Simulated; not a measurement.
# Y4Cd4As6, r2SCAN: a self-consistent calculation at fixed positions

Program: an electronic-structure code (development build), plane waves with its own PAW datasets. The cell is a known structure type with other elements put in, then strained and with its atoms displaced. It was generated, and needn't be a real material.

## Input

Lengths are in Å, energies in eV and positions fractional. Keys for the starting density, mixing and convergence are left out.

```yaml
crystal:
  lattice:
    - [-0.007545, 4.383516, -0.10821]
    - [8.318109, -2.205678, 0.205189]
    - [-1.073703, 2.434115, -10.105778]
  atoms:
    - { symbol: "Y", position: [0.253011, 0.853042, 0.33447] }
    - { symbol: "Y", position: [0.699503, 0.150583, 0.665745] }
    - { symbol: "Y", position: [0.373576, 0.735615, 0.958337] }
    - { symbol: "Y", position: [0.598215, 0.233065, 0.044038] }
    - { symbol: Cd, position: [0.04912, 0.777248, 0.678741] }
    - { symbol: Cd, position: [0.935209, 0.233473, 0.301571] }
    - { symbol: Cd, position: [0.40278, 0.460867, 0.659189] }
    - { symbol: Cd, position: [0.567057, 0.525787, 0.334991] }
    - { symbol: As, position: [0.08059, 0.05305, 0.889636] }
    - { symbol: As, position: [0.90149, 0.958148, 0.115411] }
    - { symbol: As, position: [0.1337, 0.47978, 0.192866] }
    - { symbol: As, position: [0.851455, 0.500703, 0.804065] }
    - { symbol: As, position: [0.381867, 0.209133, 0.469157] }
    - { symbol: As, position: [0.611168, 0.776424, 0.525429] }
kpoints:
  mp_grid: { grid: [4, 2, 2], shift: [0.5, 0.0, 0.5] }
magnetization:
  spin_polarized: false
scf:
  occupations: { method: fermi_dirac }
  lower_state_search: "off"
hamiltonian:
  pseudopotentials: { kind: paw }
  xc: r2scan
basis:
  ecutwfc: 500
```

## Result

- Free energy: -77707.8311 eV per cell, -5550.5594 eV per atom (its zero depends on the PAW datasets)
- Energy extrapolated to zero smearing: -77707.6942 eV per cell
- Valence electrons: 214
- k-points at the start of the run: 8
- Spin: not polarised

Electrons near each atom are the smooth valence density's integral over a sphere (radii in Å: Y 1.40, Cd 1.40, As 1.40). The spheres may overlap, only waves up to 11 Å⁻¹ are summed, and the values aren't ionic charges.

| Atom | Electrons |
|---|---|
| Y 1 | 8.70 |
| Y 2 | 8.71 |
| Y 3 | 8.68 |
| Y 4 | 8.73 |
| Cd 5 | 18.75 |
| Cd 6 | 18.87 |
| Cd 7 | 18.80 |
| Cd 8 | 18.80 |
| As 9 | 14.09 |
| As 10 | 14.09 |
| As 11 | 14.23 |
| As 12 | 14.13 |
| As 13 | 14.17 |
| As 14 | 14.17 |

Long-wave Fourier components of the smooth valence density, as its integral over the cell times exp(-iG·r), in electrons:

| h k l | d, Å | Re | Im |
|---|---|---|---|
| 0 0 1 | 10.022 | -21.9 | -2.12 |
| 0 1 0 | 8.252 | -15.2 | -4.27 |
| 0 1 -1 | 6.797 | 36.7 | -2.71 |
| 0 1 1 | 6.015 | -4.03 | -2.69 |
| 0 0 2 | 5.011 | -25.4 | -3.43 |
| 0 1 -2 | 4.540 | 21.4 | 5.78 |
| 1 -1 1 | 4.207 | 16.3 | 4.88 |
| 1 0 1 | 4.157 | 35.0 | 1.71 |
| 1 0 0 | 4.131 | 6.74 | -0.96 |
| 0 2 0 | 4.126 | 2.26 | 1.38 |
| 1 -1 0 | 4.075 | 22.8 | 1.13 |
| 0 1 2 | 4.065 | 46.6 | 3.59 |
| 0 2 -1 | 3.993 | 26.7 | -3.29 |
| 1 -1 2 | 3.709 | 26.7 | -0.86 |

This state isn't known to be the ground state.
